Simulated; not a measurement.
# Pb4O2F2Cl2, r2SCAN with spin-orbit coupling: a self-consistent calculation at fixed positions

Program: an electronic-structure code (development build), plane waves with its own PAW datasets. The cell is strained, with displaced atoms. It was generated, and needn't be a real material.

## Input

Lengths are in Å, energies in eV and positions fractional. Keys for the starting density, mixing and convergence are left out.

```yaml
crystal:
  lattice:
    - [-5.923116, -0.099109, 0.194636]
    - [-0.099109, -5.793396, -0.161879]
    - [-0.163793, 3.07414, 6.355171]
  atoms:
    - { symbol: Pb, position: [0.77631, 0.900929, 0.291304] }
    - { symbol: Pb, position: [0.212577, 0.397805, 0.293941] }
    - { symbol: Pb, position: [0.784352, 0.602393, 0.706933] }
    - { symbol: Pb, position: [0.224405, 0.102015, 0.705148] }
    - { symbol: O, position: [0.002535, 0.243449, 0.497311] }
    - { symbol: O, position: [0.001204, 0.752993, 0.499697] }
    - { symbol: F, position: [0.50711, 0.245011, 0.500907] }
    - { symbol: F, position: [0.49937, 0.75049, 0.496171] }
    - { symbol: Cl, position: [0.774701, 0.244372, 0.999396] }
    - { symbol: Cl, position: [0.221506, 0.755348, 0.001349] }
kpoints:
  mp_grid: { grid: [3, 4, 3], shift: [0.5, 0.0, 0.5] }
magnetization:
  noncollinear: true
  spin_orbit: true
scf:
  occupations: { method: gaussian, width: 0.1745 }
hamiltonian:
  pseudopotentials: { kind: paw_fr }
  xc: r2scan
basis:
  ecutwfc: 500
```

## Result

- Free energy: -52478.0311 eV per cell, -5247.8031 eV per atom (its zero depends on the PAW datasets)
- Energy extrapolated to zero smearing: -52478.0311 eV per cell
- Valence electrons: 96
- k-points at the start of the run: 19
- Spin: spinor wavefunctions, with every site's spin moment under 0.01 μB

Electrons near each atom are the smooth valence density's integral over a sphere (radii in Å: Pb 1.40, O 0.95, F 0.96, Cl 1.28). The spheres may overlap, only waves up to 11 Å⁻¹ are summed, and the values aren't ionic charges.

| Atom | Electrons |
|---|---|
| Pb 1 | 11.82 |
| Pb 2 | 11.88 |
| Pb 3 | 11.85 |
| Pb 4 | 11.82 |
| O 5 | 5.65 |
| O 6 | 5.65 |
| F 7 | 6.70 |
| F 8 | 6.70 |
| Cl 9 | 6.18 |
| Cl 10 | 6.19 |

Long-wave Fourier components of the smooth valence density, as its integral over the cell times exp(-iG·r), in electrons:

| h k l | d, Å | Re | Im |
|---|---|---|---|
| 0 0 1 | 6.256 | -25.0 | -0.32 |
| 1 0 0 | 5.910 | 8.80 | 0.20 |
| 0 1 -1 | 5.370 | -0.15 | 0.37 |
| 0 1 0 | 5.138 | 1.09 | -0.14 |
| 1 0 1 | 4.450 | 1.70 | -0.08 |
| 1 0 -1 | 4.157 | 1.42 | 0.34 |
| 1 1 0 | 3.999 | -13.0 | 0.10 |
| 1 1 -1 | 3.984 | -12.3 | 0.36 |
| 1 -1 1 | 3.965 | 14.5 | 0.16 |
| 1 -1 0 | 3.766 | 11.3 | 0.07 |
| 0 1 -2 | 3.480 | 0.65 | 0.25 |
| 0 1 1 | 3.294 | -0.20 | 0.02 |
| 0 0 2 | 3.128 | 1.31 | 0.12 |
| 1 -1 2 | 3.045 | -34.8 | -0.52 |

This state isn't known to be the ground state.
